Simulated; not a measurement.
# Ho4Si8Co4, PBE: a self-consistent calculation at fixed positions

Program: an electronic-structure code (development build), plane waves with its own PAW datasets. The cell is a slab in vacuum. It was generated, and needn't be a real material.

## Input

Lengths are in Å, energies in eV and positions fractional. Keys for the starting density, mixing and convergence are left out.

```yaml
crystal:
  lattice:
    - [8.186643, 0.0, 0.0]
    - [0.939035, -3.645966, 0.0]
    - [0.0, 0.0, 16.427799]
  atoms:
    - { symbol: Ho, position: [0.796611, 0.160229, 0.067613] }
    - { symbol: Ho, position: [0.825133, 0.213602, 0.289433] }
    - { symbol: Ho, position: [0.26253, 0.011584, 0.194184] }
    - { symbol: Ho, position: [0.255331, 0.050892, 0.42171] }
    - { symbol: Si, position: [0.519842, 0.357484, 0.189429] }
    - { symbol: Si, position: [0.513954, 0.438685, 0.431624] }
    - { symbol: Si, position: [0.530438, 0.723669, 0.085636] }
    - { symbol: Si, position: [0.54597, 0.784209, 0.315343] }
    - { symbol: Si, position: [0.057317, 0.495175, 0.061054] }
    - { symbol: Si, position: [0.096157, 0.543479, 0.313962] }
    - { symbol: Si, position: [0.91455, 0.62887, 0.178063] }
    - { symbol: Si, position: [0.980352, 0.730612, 0.423593] }
    - { symbol: Co, position: [0.650089, 0.72672, 0.188676] }
    - { symbol: Co, position: [0.689267, 0.873742, 0.41787] }
    - { symbol: Co, position: [0.370706, 0.344082, 0.059525] }
    - { symbol: Co, position: [0.407798, 0.406855, 0.309268] }
kpoints:
  mp_grid: { grid: [3, 5, 1], shift: [0.0, 0.5, 0.0] }
magnetization:
  spin_polarized: false
scf:
  occupations: { method: fermi_dirac }
  lower_state_search: "off"
hamiltonian:
  pseudopotentials: { kind: paw }
  xc: pbe
basis:
  ecutwfc: 420
```

## Result

- Free energy: -70859.3109 eV per cell, -4428.7069 eV per atom (its zero depends on the PAW datasets)
- Energy extrapolated to zero smearing: -70857.9429 eV per cell
- Valence electrons: 184
- k-points at the start of the run: 8
- Spin: not polarised

Electrons near each atom are the smooth valence density's integral over a sphere (radii in Å: Ho 1.40, Si 1.40, Co 1.39). The spheres may overlap, only waves up to 11 Å⁻¹ are summed, and the values aren't ionic charges.

| Atom | Electrons |
|---|---|
| Ho 1 | 19.16 |
| Ho 2 | 19.24 |
| Ho 3 | 19.12 |
| Ho 4 | 19.15 |
| Si 5 | 4.66 |
| Si 6 | 3.71 |
| Si 7 | 4.36 |
| Si 8 | 4.49 |
| Si 9 | 3.38 |
| Si 10 | 3.78 |
| Si 11 | 3.96 |
| Si 12 | 3.58 |
| Co 13 | 18.16 |
| Co 14 | 16.98 |
| Co 15 | 16.72 |
| Co 16 | 17.65 |

Long-wave Fourier components of the smooth valence density, as its integral over the cell times exp(-iG·r), in electrons:

| h k l | d, Å | Re | Im |
|---|---|---|---|
| 0 0 1 | 16.428 | 3.88 | -124 |
| 0 0 2 | 8.214 | -12.9 | 0.75 |
| 1 0 0 | 7.928 | -29.1 | 6.02 |
| 1 0 1 | 7.140 | 4.89 | 27.4 |
| 1 0 -1 | 7.140 | -5.72 | -13.4 |
| 1 0 2 | 5.704 | 8.17 | -2.54 |
| 1 0 -2 | 5.704 | -1.37 | -4.09 |
| 0 0 3 | 5.476 | 6.01 | -36.4 |
| 1 0 3 | 4.506 | 0.30 | 11.4 |
| 1 0 -3 | 4.506 | 2.85 | -1.03 |
| 0 0 4 | 4.107 | -4.08 | -0.29 |
| 2 0 0 | 3.964 | -51.4 | 25.6 |
| 2 0 1 | 3.853 | 19.5 | 49.1 |
| 2 0 -1 | 3.853 | -13.6 | -16.7 |

This state isn't known to be the ground state.
